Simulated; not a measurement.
# RhF6Ba, PBE: a self-consistent calculation at fixed positions

Program: an electronic-structure code (development build), plane waves with its own PAW datasets. The cell is a known structure type with other elements put in, then strained and with its atoms displaced. It was generated, and needn't be a real material.

## Input

Lengths are in Å, energies in eV and positions fractional. Keys for the starting density, mixing and convergence are left out.

```yaml
crystal:
  lattice:
    - [3.745557, 1.981798, 2.536278]
    - [-3.760954, 2.104087, 2.452174]
    - [0.098206, -4.058641, 2.470272]
  atoms:
    - { symbol: Rh, position: [0.0041, 0.999117, 0.990714] }
    - { symbol: F, position: [0.245621, 0.322464, 0.933731] }
    - { symbol: F, position: [0.93678, 0.222857, 0.359778] }
    - { symbol: F, position: [0.329974, 0.908916, 0.245235] }
    - { symbol: F, position: [0.760622, 0.676924, 0.090576] }
    - { symbol: F, position: [0.07067, 0.740081, 0.677339] }
    - { symbol: F, position: [0.691165, 0.089196, 0.776067] }
    - { symbol: Ba, position: [0.503426, 0.497936, 0.495062] }
kpoints:
  mp_grid: { grid: [4, 4, 4], shift: [0.5, 0.0, 0.0] }
magnetization:
  spin_polarized: false
scf:
  occupations: { method: fermi_dirac, width: 0.0369 }
  lower_state_search: "off"
hamiltonian:
  pseudopotentials: { kind: paw }
  xc: pbe
basis:
  ecutwfc: 420
```

## Result

- Free energy: -17205.2550 eV per cell, -2150.6569 eV per atom (its zero depends on the PAW datasets)
- Energy extrapolated to zero smearing: -17205.2220 eV per cell
- Valence electrons: 69
- k-points at the start of the run: 32
- Spin: not polarised

Electrons near each atom are the smooth valence density's integral over a sphere (radii in Å: Rh 1.40, F 0.96, Ba 1.40). The spheres may overlap, only waves up to 11 Å⁻¹ are summed, and the values aren't ionic charges.

| Atom | Electrons |
|---|---|
| Rh 1 | 16.58 |
| F 2 | 6.70 |
| F 3 | 6.65 |
| F 4 | 6.64 |
| F 5 | 6.69 |
| F 6 | 6.68 |
| F 7 | 6.67 |
| Ba 8 | 7.33 |

Long-wave Fourier components of the smooth valence density, as its integral over the cell times exp(-iG·r), in electrons:

| h k l | d, Å | Re | Im |
|---|---|---|---|
| 1 0 0 | 4.866 | 14.3 | -0.14 |
| 0 1 0 | 4.859 | 13.3 | 0.14 |
| 0 0 1 | 4.702 | 13.0 | 0.39 |
| 1 -1 0 | 3.751 | 13.0 | 0.56 |
| 0 1 -1 | 3.626 | 10.8 | 0.41 |
| 1 0 -1 | 3.525 | 11.3 | -2.40 |
| 1 0 1 | 3.254 | 8.47 | 1.51 |
| 1 1 0 | 3.193 | 11.0 | 0.28 |
| 0 1 1 | 3.176 | 12.2 | 0.41 |
| 1 -1 1 | 2.991 | 16.4 | -2.03 |
| 1 -1 -1 | 2.876 | 16.0 | -0.01 |
| 1 1 -1 | 2.831 | 15.9 | 0.11 |
| 1 1 1 | 2.486 | -22.2 | 2.63 |
| 2 0 0 | 2.433 | 1.47 | 0.36 |

This state isn't known to be the ground state.
